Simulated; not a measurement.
# ErRh3B2, PBE +U: a self-consistent calculation at fixed positions

Program: an electronic-structure code (development build), plane waves with its own PAW datasets. The cell matches entry 1510670 of the Crystallography Open Database, at 0.973 times its volume per atom.

## Input

Lengths are in Å, energies in eV and positions fractional. Keys for the starting density, mixing and convergence are left out.

```yaml
crystal:
  lattice:
    - [2.6543566, 4.58245587, 0.0]
    - [2.6543566, -4.58245587, 0.0]
    - [0.01874596, 0.0, -3.06845208]
  atoms:
    - { symbol: Er, position: [0.0, 0.0, 0.0], spin: 3.0 }
    - { symbol: Rh, position: [0.5, 0.5, 0.5], spin: 1.0 }
    - { symbol: Rh, position: [0.5, 0.0, 0.5], spin: 1.0 }
    - { symbol: Rh, position: [0.0, 0.5, 0.5], spin: 1.0 }
    - { symbol: B, position: [0.336, 0.664, 0.0], spin: 0.0 }
    - { symbol: B, position: [0.664, 0.336, 0.0], spin: 0.0 }
kpoints:
  mp_grid: { grid: [4, 4, 6], shift: [0.5, 0.5, 0.0] }
magnetization:
  spin_polarized: true
scf:
  occupations: { method: methfessel_paxton, width: 0.0352 }
hamiltonian:
  pseudopotentials: { kind: paw }
  xc: pbe
  hubbard:
    projectors: atomic
    sites:
      - { species: Er, l: f, u_eff: 6.49 }
      - { species: Rh, l: d, u_eff: 0.73 }
basis:
  ecutwfc: 420
```

## Result

- Free energy: -31609.9915 eV per cell, -5268.3319 eV per atom (its zero depends on the PAW datasets)
- Energy extrapolated to zero smearing: -31609.9916 eV per cell
- Valence electrons: 79
- k-points at the start of the run: 32
- Spin: collinear
- Total spin moment of the cell: about 3.0 μB

Electrons near each atom are the smooth valence density's integral over a sphere (radii in Å: Er 1.40, Rh 1.40, B 1.15). The spheres may overlap, only waves up to 11 Å⁻¹ are summed, and the values aren't ionic charges. The spin moments are the program's own, from other spheres that don't overlap.

| Atom | Electrons | Spin moment, μB |
|---|---|---|
| Er 1 | 19.93 | 3.03 |
| Rh 2 | 16.88 | -0.02 |
| Rh 3 | 16.82 | -0.02 |
| Rh 4 | 16.82 | -0.02 |
| B 5 | 3.15 | -0.01 |
| B 6 | 3.15 | -0.01 |

Long-wave Fourier components of the smooth valence density, as its integral over the cell times exp(-iG·r), in electrons:

| h k l | d, Å | Re | Im |
|---|---|---|---|
| 0 1 0 | 4.594 | 1.82 | 0.00 |
| 1 0 0 | 4.594 | 1.82 | 0.00 |
| 1 -1 0 | 4.582 | 2.01 | 0.00 |
| 0 0 1 | 3.068 | -15.4 | 0.00 |
| 1 1 0 | 2.654 | 5.56 | 0.00 |
| 1 -2 0 | 2.648 | 5.55 | 0.00 |
| 2 -1 0 | 2.648 | 5.55 | 0.00 |
| 0 1 1 | 2.558 | 20.9 | 0.00 |
| 1 0 1 | 2.558 | 20.9 | 0.00 |
| 1 -1 1 | 2.550 | 20.9 | 0.00 |
| 1 -1 -1 | 2.550 | 20.9 | 0.00 |
| 0 1 -1 | 2.545 | 20.8 | 0.00 |
| 1 0 -1 | 2.545 | 20.8 | 0.00 |
| 0 2 0 | 2.297 | 35.1 | 0.00 |

This state isn't known to be the ground state. An open f shell has many self-consistent states, and a run often ends in a higher one.
